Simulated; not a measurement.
# Sc3NIn, a composed functional: a self-consistent calculation at fixed positions

Program: an electronic-structure code (development build), plane waves with its own PAW datasets. The cell is a crystal's, with a point defect. It was generated, and needn't be a real material.

## Input

Lengths are in Å, energies in eV and positions fractional. Keys for the starting density, mixing and convergence are left out.

```yaml
crystal:
  lattice:
    - [4.394896, 0.152777, 0.093481]
    - [0.152777, 4.633908, -0.011703]
    - [0.093481, -0.011703, 4.503275]
  atoms:
    - { symbol: Sc, position: [0.009861, 0.980753, 0.972944] }
    - { symbol: "N", position: [0.507213, 0.504727, 0.490955] }
    - { symbol: Sc, position: [0.501043, 0.4943, 0.998586] }
    - { symbol: Sc, position: [0.994935, 0.53027, 0.504077] }
    - { symbol: In, position: [0.499639, 0.991368, 0.510909] }
kpoints:
  mp_grid: { grid: [4, 4, 4], shift: [0.5, 0.0, 0.5] }
magnetization:
  spin_polarized: false
scf:
  occupations: { method: fermi_dirac }
  lower_state_search: "off"
hamiltonian:
  pseudopotentials: { kind: paw }
  xc: { exchange: r2scan, correlation: pbe }
basis:
  ecutwfc: 500
```

## Result

- Free energy: -12420.1652 eV per cell, -2484.0330 eV per atom (its zero depends on the PAW datasets)
- Energy extrapolated to zero smearing: -12420.0694 eV per cell
- Valence electrons: 51
- k-points at the start of the run: 32
- Spin: not polarised

Electrons near each atom are the smooth valence density's integral over a sphere (radii in Å: Sc 1.40, N 1.02, In 1.40). The spheres may overlap, only waves up to 11 Å⁻¹ are summed, and the values aren't ionic charges.

| Atom | Electrons |
|---|---|
| Sc 1 | 9.51 |
| N 2 | 4.92 |
| Sc 3 | 9.64 |
| Sc 4 | 9.70 |
| In 5 | 11.66 |

Long-wave Fourier components of the smooth valence density, as its integral over the cell times exp(-iG·r), in electrons:

| h k l | d, Å | Re | Im |
|---|---|---|---|
| 0 1 0 | 4.626 | -2.52 | 3.01 |
| 0 0 1 | 4.500 | -6.03 | 2.15 |
| 1 0 0 | 4.385 | -5.88 | -0.01 |
| 1 1 0 | 3.296 | 2.26 | 0.95 |
| 0 1 -1 | 3.237 | 2.15 | -2.92 |
| 0 1 1 | 3.214 | 1.74 | 0.43 |
| 1 0 1 | 3.209 | 4.93 | 0.17 |
| 1 -1 0 | 3.080 | 2.21 | -2.55 |
| 1 0 -1 | 3.076 | 4.65 | -1.58 |
| 1 1 1 | 2.693 | 20.4 | 0.41 |
| 1 1 -1 | 2.626 | 20.0 | 0.03 |
| 1 -1 1 | 2.583 | 19.6 | -0.08 |
| 1 -1 -1 | 2.502 | 18.6 | -0.46 |
| 0 2 0 | 2.313 | 22.9 | 0.19 |

This state isn't known to be the ground state.
